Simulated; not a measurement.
# SbI2, r2SCAN: a self-consistent calculation at fixed positions

Program: an electronic-structure code (development build), plane waves with its own PAW datasets. The cell is a known structure type with other elements put in, then strained and with its atoms displaced. It was generated, and needn't be a real material.

## Input

Lengths are in Å, energies in eV and positions fractional. Keys for the starting density, mixing and convergence are left out.

```yaml
crystal:
  lattice:
    - [-0.039392, 3.948794, 3.91076]
    - [3.927788, -0.017293, 3.888661]
    - [3.913448, 3.912356, -0.002953]
  atoms:
    - { symbol: Sb, position: [0.991518, 0.016745, 0.992054] }
    - { symbol: I, position: [0.269543, 0.2449, 0.235552] }
    - { symbol: I, position: [0.738163, 0.750072, 0.761961] }
kpoints:
  mp_grid: { grid: [4, 4, 4], shift: [0.0, 0.0, 0.5] }
magnetization:
  spin_polarized: false
scf:
  occupations: { method: fermi_dirac, width: 0.0357 }
  lower_state_search: "off"
hamiltonian:
  pseudopotentials: { kind: paw }
  xc: r2scan
basis:
  ecutwfc: 500
```

## Result

- Free energy: -21554.5925 eV per cell, -7184.8642 eV per atom (its zero depends on the PAW datasets)
- Energy extrapolated to zero smearing: -21554.5871 eV per cell
- Valence electrons: 49
- k-points at the start of the run: 32
- Spin: not polarised

Electrons near each atom are the smooth valence density's integral over a sphere (radii in Å: Sb 1.40, I 1.40). The spheres may overlap, only waves up to 11 Å⁻¹ are summed, and the values aren't ionic charges.

| Atom | Electrons |
|---|---|
| Sb 1 | 12.69 |
| I 2 | 15.02 |
| I 3 | 15.02 |

Long-wave Fourier components of the smooth valence density, as its integral over the cell times exp(-iG·r), in electrons:

| h k l | d, Å | Re | Im |
|---|---|---|---|
| 1 0 0 | 4.572 | 8.77 | 0.66 |
| 0 1 0 | 4.537 | 11.7 | -1.17 |
| 0 0 1 | 4.516 | 13.5 | 0.58 |
| 1 1 1 | 4.511 | 11.3 | -0.02 |
| 0 1 1 | 3.940 | -13.9 | -1.17 |
| 1 0 1 | 3.939 | -14.1 | 1.50 |
| 1 1 0 | 3.901 | -13.9 | -0.34 |
| 1 -1 0 | 2.805 | 27.1 | 0.55 |
| 1 0 -1 | 2.781 | 26.7 | -0.57 |
| 2 1 1 | 2.779 | 27.0 | -0.05 |
| 1 1 2 | 2.767 | 26.8 | 0.53 |
| 0 1 -1 | 2.765 | 26.7 | -1.11 |
| 1 2 1 | 2.763 | 26.8 | -0.59 |
| 1 -1 -1 | 2.388 | 10.2 | 0.63 |

This state isn't known to be the ground state.
